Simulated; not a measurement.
# Li2, r2SCAN: a self-consistent calculation at fixed positions

Program: an electronic-structure code (development build), plane waves with its own PAW datasets. The cell is a known structure type with other elements put in, then strained and with its atoms displaced. It was generated, and needn't be a real material.

## Input

Lengths are in Å, energies in eV and positions fractional. Keys for the starting density, mixing and convergence are left out.

```yaml
crystal:
  lattice:
    - [1.405777, 2.48671, 0.024859]
    - [-1.349356, 2.454136, 0.04818]
    - [-0.036985, 0.066879, 4.341702]
  atoms:
    - { symbol: Li, position: [0.356799, 0.309065, 0.243853] }
    - { symbol: Li, position: [0.678312, 0.646431, 0.752423] }
kpoints:
  mp_grid: { grid: [7, 7, 4], shift: [0.0, 0.5, 0.5] }
magnetization:
  spin_polarized: false
scf:
  occupations: { method: fermi_dirac, width: 0.0941 }
  lower_state_search: "off"
hamiltonian:
  pseudopotentials: { kind: paw }
  xc: r2scan
basis:
  ecutwfc: 500
```

## Result

- Free energy: -410.0149 eV per cell, -205.0074 eV per atom (its zero depends on the PAW datasets)
- Energy extrapolated to zero smearing: -410.0006 eV per cell
- Valence electrons: 6
- k-points at the start of the run: 98
- Spin: not polarised

Electrons near each atom are the smooth valence density's integral over a sphere (radii in Å: Li 1.40). The spheres may overlap, only waves up to 11 Å⁻¹ are summed, and the values aren't ionic charges.

| Atom | Electrons |
|---|---|
| Li 1 | 2.71 |
| Li 2 | 2.71 |

Long-wave Fourier components of the smooth valence density, as its integral over the cell times exp(-iG·r), in electrons:

| h k l | d, Å | Re | Im |
|---|---|---|---|
| 0 0 1 | 4.340 | 0.12 | 0.00 |
| 1 1 0 | 2.469 | -1.53 | -0.05 |
| 1 0 0 | 2.430 | -1.69 | 0.19 |
| 0 1 0 | 2.382 | -1.53 | -0.21 |
| 1 1 1 | 2.175 | 2.67 | 0.11 |
| 0 0 2 | 2.170 | -3.08 | -0.07 |
| 1 0 -1 | 2.121 | 2.53 | -0.31 |
| 1 0 1 | 2.120 | -2.62 | 0.26 |
| 1 1 -1 | 2.119 | -2.73 | -0.05 |
| 0 1 1 | 2.115 | -2.67 | -0.41 |
| 0 1 -1 | 2.062 | 2.58 | 0.33 |
| 1 1 2 | 1.655 | 1.41 | 0.07 |
| 0 1 2 | 1.628 | 1.15 | 0.19 |
| 1 0 -2 | 1.619 | 1.51 | -0.20 |

This state isn't known to be the ground state.
